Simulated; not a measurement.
# La4Er4Ge8, r2SCAN: a self-consistent calculation at fixed positions

Program: an electronic-structure code (development build), plane waves with its own PAW datasets. The cell is a known structure type with other elements put in, at an estimated volume. It was generated, and needn't be a real material.

## Input

Lengths are in Å, energies in eV and positions fractional. Keys for the starting density, mixing and convergence are left out.

```yaml
crystal:
  lattice:
    - [0.0, 0.0, 9.139802]
    - [4.508702, 0.0, 0.0]
    - [2.254351, 8.546802, -4.569901]
  atoms:
    - { symbol: La, position: [0.4006, 0.3534, 0.2932] }
    - { symbol: La, position: [0.1074, 0.6466, 0.7068] }
    - { symbol: La, position: [0.5994, 0.6466, 0.7068] }
    - { symbol: La, position: [0.8926, 0.3534, 0.2932] }
    - { symbol: Er, position: [0.6866, 0.8134, 0.3732] }
    - { symbol: Er, position: [0.3134, 0.1866, 0.6268] }
    - { symbol: Ge, position: [0.5848, 0.4152, 0.1696] }
    - { symbol: Ge, position: [0.4152, 0.5848, 0.8304] }
    - { symbol: Ge, position: [0.0753, 0.4247, 0.1506] }
    - { symbol: Ge, position: [0.9247, 0.5753, 0.8494] }
    - { symbol: Er, position: [0.2595, 0.0, 0.0] }
    - { symbol: Er, position: [0.7405, 0.0, 0.0] }
    - { symbol: Ge, position: [0.6324, 0.2091, 0.5818] }
    - { symbol: Ge, position: [0.0506, 0.7909, 0.4182] }
    - { symbol: Ge, position: [0.3676, 0.7909, 0.4182] }
    - { symbol: Ge, position: [0.9494, 0.2091, 0.5818] }
kpoints:
  mp_grid: { grid: [3, 4, 2], shift: [0.0, 0.5, 0.0] }
magnetization:
  spin_polarized: false
scf:
  occupations: { method: fermi_dirac }
  lower_state_search: standard
hamiltonian:
  pseudopotentials: { kind: paw }
  xc: r2scan
basis:
  ecutwfc: 500
```

## Result

- Free energy: -107862.9792 eV per cell, -6741.4362 eV per atom (its zero depends on the PAW datasets)
- Energy extrapolated to zero smearing: -107862.1778 eV per cell
- Valence electrons: 244
- k-points at the start of the run: 12
- Spin: not polarised

Electrons near each atom are the smooth valence density's integral over a sphere (radii in Å: La 1.40, Er 1.40, Ge 1.40). The spheres may overlap, only waves up to 11 Å⁻¹ are summed, and the values aren't ionic charges.

| Atom | Electrons |
|---|---|
| La 1 | 8.86 |
| La 2 | 8.85 |
| La 3 | 8.86 |
| La 4 | 8.85 |
| Er 5 | 20.15 |
| Er 6 | 20.15 |
| Ge 7 | 13.44 |
| Ge 8 | 13.44 |
| Ge 9 | 13.08 |
| Ge 10 | 13.08 |
| Er 11 | 19.93 |
| Er 12 | 19.93 |
| Ge 13 | 13.29 |
| Ge 14 | 13.29 |
| Ge 15 | 13.29 |
| Ge 16 | 13.29 |

Long-wave Fourier components of the smooth valence density, as its integral over the cell times exp(-iG·r), in electrons:

| h k l | d, Å | Re | Im |
|---|---|---|---|
| 0 0 1 | 8.547 | -15.8 | 0.00 |
| 1 0 0 | 8.060 | -10.9 | 0.00 |
| 1 0 -1 | 8.060 | -10.8 | 0.00 |
| 1 0 1 | 4.835 | 18.6 | 0.00 |
| 1 0 -2 | 4.835 | 18.7 | 0.00 |
| 2 0 -1 | 4.570 | 0.62 | 0.00 |
| 0 1 0 | 4.360 | 3.91 | 0.00 |
| 0 1 1 | 4.360 | 3.90 | 0.00 |
| 0 0 2 | 4.273 | 15.8 | 0.00 |
| 1 1 0 | 4.043 | -10.9 | 0.00 |
| 1 -1 -1 | 4.043 | -10.9 | 0.00 |
| 2 0 0 | 4.030 | -10.8 | 0.00 |
| 2 0 -2 | 4.030 | -10.8 | 0.00 |
| 1 1 1 | 3.655 | -1.84 | 0.00 |

This state isn't known to be the ground state.
